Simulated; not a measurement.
# Y2As4Os2, r2SCAN: a self-consistent calculation at fixed positions

Program: an electronic-structure code (development build), plane waves with its own PAW datasets. The cell is a known structure type with other elements put in, at an estimated volume. It was generated, and needn't be a real material.

## Input

Lengths are in Å, energies in eV and positions fractional. Keys for the starting density, mixing and convergence are left out.

```yaml
crystal:
  lattice:
    - [3.933036, 0.0, 0.0]
    - [0.0, 3.933036, 0.0]
    - [0.0, 0.0, 9.995455]
  atoms:
    - { symbol: "Y", position: [0.25, 0.25, 0.23757] }
    - { symbol: "Y", position: [0.75, 0.75, 0.76243] }
    - { symbol: As, position: [0.75, 0.25, 0.0] }
    - { symbol: As, position: [0.25, 0.75, 0.0] }
    - { symbol: As, position: [0.75, 0.75, 0.33914] }
    - { symbol: As, position: [0.25, 0.25, 0.66086] }
    - { symbol: Os, position: [0.75, 0.25, 0.5] }
    - { symbol: Os, position: [0.25, 0.75, 0.5] }
kpoints:
  mp_grid: { grid: [5, 5, 2], shift: [0.5, 0.5, 0.0] }
magnetization:
  spin_polarized: false
scf:
  occupations: { method: fermi_dirac }
  lower_state_search: "off"
hamiltonian:
  pseudopotentials: { kind: paw }
  xc: r2scan
basis:
  ecutwfc: 500
```

## Result

- Free energy: -49978.4019 eV per cell, -6247.3002 eV per atom (its zero depends on the PAW datasets)
- Energy extrapolated to zero smearing: -49978.3120 eV per cell
- Valence electrons: 114
- k-points at the start of the run: 12
- Spin: not polarised

Electrons near each atom are the smooth valence density's integral over a sphere (radii in Å: Y 1.40, As 1.40, Os 1.40). The spheres may overlap, only waves up to 11 Å⁻¹ are summed, and the values aren't ionic charges.

| Atom | Electrons |
|---|---|
| Y 1 | 8.87 |
| Y 2 | 8.87 |
| As 3 | 14.04 |
| As 4 | 14.04 |
| As 5 | 14.52 |
| As 6 | 14.52 |
| Os 7 | 15.06 |
| Os 8 | 15.06 |

Long-wave Fourier components of the smooth valence density, as its integral over the cell times exp(-iG·r), in electrons:

| h k l | d, Å | Re | Im |
|---|---|---|---|
| 0 0 1 | 9.995 | -15.2 | 0.00 |
| 0 0 2 | 4.998 | 24.5 | 0.00 |
| 0 1 1 | 3.660 | 6.36 | 0.00 |
| 0 1 -1 | 3.660 | -6.36 | 0.00 |
| 1 0 1 | 3.660 | 6.36 | 0.00 |
| 1 0 -1 | 3.660 | -6.36 | 0.00 |
| 0 0 3 | 3.332 | 19.9 | 0.00 |
| 0 1 2 | 3.091 | -20.0 | 0.00 |
| 0 1 -2 | 3.091 | 20.0 | 0.00 |
| 1 0 2 | 3.091 | -20.0 | 0.00 |
| 1 0 -2 | 3.091 | 20.0 | 0.00 |
| 1 1 0 | 2.781 | 7.32 | 0.00 |
| 1 -1 0 | 2.781 | -7.32 | 0.00 |
| 1 1 1 | 2.679 | 11.7 | 0.00 |

This state isn't known to be the ground state.
